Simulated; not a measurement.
# Os4Hf4NBrH4, PBE: a self-consistent calculation at fixed positions

Program: an electronic-structure code (development build), plane waves with its own PAW datasets. The cell is a stack of two films. It was generated, and needn't be a real material.

## Input

Lengths are in Å, energies in eV and positions fractional. Keys for the starting density, mixing and convergence are left out.

```yaml
crystal:
  lattice:
    - [3.567745, 0.000716, -0.085296]
    - [0.000716, 3.706448, 0.025452]
    - [-0.375814, 0.112141, 15.302308]
  atoms:
    - { symbol: Os, position: [0.711573, 0.833742, 0.04103] }
    - { symbol: Os, position: [0.702681, 0.811689, 0.202555] }
    - { symbol: Os, position: [0.691782, 0.831032, 0.362261] }
    - { symbol: Os, position: [0.710891, 0.816657, 0.526708] }
    - { symbol: Hf, position: [0.177417, 0.32558, 0.120386] }
    - { symbol: Hf, position: [0.183829, 0.338865, 0.28448] }
    - { symbol: Hf, position: [0.199279, 0.324377, 0.44618] }
    - { symbol: Hf, position: [0.194877, 0.315476, 0.611949] }
    - { symbol: "N", position: [0.346633, 0.767267, 0.783391] }
    - { symbol: Br, position: [0.844846, 0.271312, 0.9409] }
    - { symbol: H, position: [0.50764, 0.902437, 0.833921] }
    - { symbol: H, position: [0.19549, 0.904268, 0.737335] }
    - { symbol: H, position: [0.502665, 0.618858, 0.738977] }
    - { symbol: H, position: [0.206786, 0.625171, 0.830105] }
kpoints:
  mp_grid: { grid: [5, 5, 2], shift: [0.5, 0.0, 0.0] }
magnetization:
  spin_polarized: false
scf:
  occupations: { method: fermi_dirac }
  lower_state_search: "off"
hamiltonian:
  pseudopotentials: { kind: paw }
  xc: pbe
basis:
  ecutwfc: 420
```

## Result

- Free energy: -111649.8580 eV per cell, -7974.9899 eV per atom (its zero depends on the PAW datasets)
- Energy extrapolated to zero smearing: -111649.7075 eV per cell
- Valence electrons: 184
- k-points at the start of the run: 26
- Spin: not polarised

Electrons near each atom are the smooth valence density's integral over a sphere (radii in Å: Os 1.40, Hf 1.40, N 1.02, Br 1.40, H 0.66). The spheres may overlap, only waves up to 11 Å⁻¹ are summed, and the values aren't ionic charges.

| Atom | Electrons |
|---|---|
| Os 1 | 15.14 |
| Os 2 | 15.20 |
| Os 3 | 15.21 |
| Os 4 | 14.97 |
| Hf 5 | 24.32 |
| Hf 6 | 24.62 |
| Hf 7 | 24.56 |
| Hf 8 | 24.12 |
| N 9 | 5.62 |
| Br 10 | 6.41 |
| H 11 | 0.85 |
| H 12 | 0.99 |
| H 13 | 0.88 |
| H 14 | 0.92 |

Long-wave Fourier components of the smooth valence density, as its integral over the cell times exp(-iG·r), in electrons:

| h k l | d, Å | Re | Im |
|---|---|---|---|
| 0 0 1 | 15.288 | -28.2 | -51.8 |
| 0 0 2 | 7.644 | 11.9 | -21.2 |
| 0 0 3 | 5.096 | -3.80 | -0.96 |
| 0 0 4 | 3.822 | -9.95 | -13.9 |
| 0 1 0 | 3.706 | -16.7 | -29.0 |
| 0 1 1 | 3.614 | -0.42 | 20.7 |
| 0 1 -1 | 3.590 | 17.0 | 8.78 |
| 1 0 0 | 3.565 | 15.9 | -31.9 |
| 1 0 -1 | 3.509 | -0.83 | 27.8 |
| 1 0 1 | 3.435 | -5.87 | 12.9 |
| 0 1 2 | 3.354 | -7.69 | 2.98 |
| 0 1 -2 | 3.316 | 16.2 | -7.28 |
| 1 0 -2 | 3.292 | 13.3 | 18.8 |
| 1 0 2 | 3.172 | -9.60 | 3.81 |

This state isn't known to be the ground state.
